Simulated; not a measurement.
# Ti8Cl8O8, a composed functional: a self-consistent calculation at fixed positions

Program: an electronic-structure code (development build), plane waves with its own PAW datasets. The cell is strained, with displaced atoms. It was generated, and needn't be a real material.

## Input

Lengths are in Å, energies in eV and positions fractional. Keys for the starting density, mixing and convergence are left out.

```yaml
crystal:
  lattice:
    - [7.675128, -0.016598, -0.040572]
    - [-0.014802, 6.865092, -0.009466]
    - [-0.042981, -0.011245, 8.052715]
  atoms:
    - { symbol: Ti, position: [0.015539, 0.247896, 0.116939] }
    - { symbol: Ti, position: [0.000836, 0.744051, 0.110711] }
    - { symbol: Ti, position: [0.501947, 0.237017, 0.114072] }
    - { symbol: Ti, position: [0.495329, 0.72615, 0.125684] }
    - { symbol: Ti, position: [0.25945, 0.996351, 0.898493] }
    - { symbol: Ti, position: [0.256589, 0.506677, 0.875788] }
    - { symbol: Ti, position: [0.750709, 0.98166, 0.882951] }
    - { symbol: Ti, position: [0.754495, 0.495133, 0.855909] }
    - { symbol: Cl, position: [0.995388, 0.004129, 0.321478] }
    - { symbol: Cl, position: [0.006931, 0.488617, 0.324031] }
    - { symbol: Cl, position: [0.514142, 0.017854, 0.315013] }
    - { symbol: Cl, position: [0.4979, 0.521064, 0.320009] }
    - { symbol: Cl, position: [0.237096, 0.260772, 0.673605] }
    - { symbol: Cl, position: [0.236412, 0.732977, 0.666514] }
    - { symbol: Cl, position: [0.75509, 0.269593, 0.671606] }
    - { symbol: Cl, position: [0.748178, 0.757047, 0.683137] }
    - { symbol: O, position: [0.008356, 0.011734, 0.930525] }
    - { symbol: O, position: [0.011744, 0.502305, 0.941859] }
    - { symbol: O, position: [0.499149, 0.002285, 0.926257] }
    - { symbol: O, position: [0.490107, 0.501636, 0.93805] }
    - { symbol: O, position: [0.232376, 0.241103, 0.073177] }
    - { symbol: O, position: [0.248573, 0.748844, 0.056451] }
    - { symbol: O, position: [0.766941, 0.222855, 0.075843] }
    - { symbol: O, position: [0.734426, 0.757628, 0.066819] }
kpoints:
  mp_grid: { grid: [3, 3, 3], shift: [0.0, 0.0, 0.0] }
magnetization:
  spin_polarized: false
scf:
  occupations: { method: tetrahedron }
  lower_state_search: "off"
hamiltonian:
  pseudopotentials: { kind: paw }
  xc: { exchange: r2scan, correlation: pbe }
basis:
  ecutwfc: 500
```

## Result

- Free energy: -33288.5976 eV per cell, -1387.0249 eV per atom (its zero depends on the PAW datasets)
- Valence electrons: 200
- k-points at the start of the run: 14
- Spin: not polarised

Electrons near each atom are the smooth valence density's integral over a sphere (radii in Å: Ti 1.40, Cl 1.28, O 0.95). The spheres may overlap, only waves up to 11 Å⁻¹ are summed, and the values aren't ionic charges.

| Atom | Electrons |
|---|---|
| Ti 1 | 11.90 |
| Ti 2 | 11.05 |
| Ti 3 | 11.05 |
| Ti 4 | 11.49 |
| Ti 5 | 11.37 |
| Ti 6 | 11.47 |
| Ti 7 | 11.22 |
| Ti 8 | 11.11 |
| Cl 9 | 6.31 |
| Cl 10 | 6.31 |
| Cl 11 | 6.35 |
| Cl 12 | 6.39 |
| Cl 13 | 6.29 |
| Cl 14 | 6.29 |
| Cl 15 | 6.37 |
| Cl 16 | 6.41 |
| O 17 | 5.77 |
| O 18 | 5.78 |
| O 19 | 5.81 |
| O 20 | 5.79 |
| O 21 | 5.87 |
| O 22 | 5.82 |
| O 23 | 5.73 |
| O 24 | 5.76 |

Long-wave Fourier components of the smooth valence density, as its integral over the cell times exp(-iG·r), in electrons:

| h k l | d, Å | Re | Im |
|---|---|---|---|
| 0 0 1 | 8.052 | 83.2 | 0.09 |
| 1 0 0 | 7.675 | 1.21 | -1.98 |
| 0 1 0 | 6.865 | -0.97 | 0.70 |
| 1 0 -1 | 5.585 | 1.18 | -3.82 |
| 1 0 1 | 5.526 | -1.63 | -2.46 |
| 0 1 -1 | 5.231 | 5.21 | 4.23 |
| 0 1 1 | 5.217 | 1.51 | -1.65 |
| 1 -1 0 | 5.128 | 0.74 | 5.60 |
| 1 1 0 | 5.106 | -0.71 | 0.08 |
| 1 -1 -1 | 4.335 | -1.40 | 2.26 |
| 1 1 -1 | 4.330 | -0.15 | 0.89 |
| 1 -1 1 | 4.316 | 3.31 | 0.76 |
| 1 1 1 | 4.294 | -1.75 | -0.36 |
| 0 0 2 | 4.026 | 9.05 | -1.63 |

This state isn't known to be the ground state.
